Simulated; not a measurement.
# P4Ir4Ba2, a composed functional: a self-consistent calculation at fixed positions

Program: an electronic-structure code (development build), plane waves with its own PAW datasets. The cell is strained, with displaced atoms. It was generated, and needn't be a real material.

## Input

Lengths are in Å, energies in eV and positions fractional. Keys for the starting density, mixing and convergence are left out.

```yaml
crystal:
  lattice:
    - [0.005532, 7.95997, 0.016178]
    - [3.977087, 0.002766, -0.002358]
    - [1.993683, 1.97849, -6.305141]
  atoms:
    - { symbol: P, position: [0.183006, 0.355321, 0.249911] }
    - { symbol: P, position: [0.655346, 0.392375, 0.295829] }
    - { symbol: P, position: [0.32828, 0.657187, 0.693946] }
    - { symbol: P, position: [0.851353, 0.690517, 0.685631] }
    - { symbol: Ir, position: [0.392199, 0.26446, 0.499535] }
    - { symbol: Ir, position: [0.905418, 0.284997, 0.454041] }
    - { symbol: Ir, position: [0.129127, 0.74084, 0.519608] }
    - { symbol: Ir, position: [0.625834, 0.72744, 0.49949] }
    - { symbol: Ba, position: [0.030514, 0.048699, 0.959727] }
    - { symbol: Ba, position: [0.473965, 0.95369, 0.005127] }
kpoints:
  mp_grid: { grid: [3, 5, 3], shift: [0.0, 0.0, 0.0] }
magnetization:
  spin_polarized: false
scf:
  occupations: { method: fermi_dirac }
  lower_state_search: "off"
hamiltonian:
  pseudopotentials: { kind: paw }
  xc: { exchange: r2scan, correlation: pbe }
basis:
  ecutwfc: 500
```

## Result

- Free energy: -62758.8143 eV per cell, -6275.8814 eV per atom (its zero depends on the PAW datasets)
- Energy extrapolated to zero smearing: -62758.7359 eV per cell
- Valence electrons: 108
- k-points at the start of the run: 23
- Spin: not polarised

Electrons near each atom are the smooth valence density's integral over a sphere (radii in Å: P 1.39, Ir 1.40, Ba 1.40). The spheres may overlap, only waves up to 11 Å⁻¹ are summed, and the values aren't ionic charges.

| Atom | Electrons |
|---|---|
| P 1 | 4.92 |
| P 2 | 5.48 |
| P 3 | 5.47 |
| P 4 | 5.16 |
| Ir 5 | 16.48 |
| Ir 6 | 16.21 |
| Ir 7 | 16.40 |
| Ir 8 | 16.34 |
| Ba 9 | 7.43 |
| Ba 10 | 7.42 |

Long-wave Fourier components of the smooth valence density, as its integral over the cell times exp(-iG·r), in electrons:

| h k l | d, Å | Re | Im |
|---|---|---|---|
| 1 0 0 | 7.600 | 0.40 | -4.88 |
| 0 0 1 | 6.308 | -48.2 | -1.27 |
| 1 0 1 | 5.770 | 3.98 | -1.27 |
| 1 0 -1 | 4.270 | -3.24 | -1.82 |
| 2 0 0 | 3.800 | 10.5 | -1.11 |
| 0 1 1 | 3.794 | 4.13 | 1.18 |
| 0 1 0 | 3.792 | -3.07 | 1.06 |
| 2 0 1 | 3.791 | 0.21 | 0.54 |
| 1 1 1 | 3.524 | -3.86 | -1.45 |
| 1 -1 0 | 3.519 | 1.20 | -0.08 |
| 1 1 0 | 3.279 | -1.18 | -4.80 |
| 1 0 2 | 3.279 | -7.73 | 1.96 |
| 1 -1 -1 | 3.279 | -3.30 | 1.27 |
| 0 0 2 | 3.154 | 39.8 | 3.07 |

This state isn't known to be the ground state.
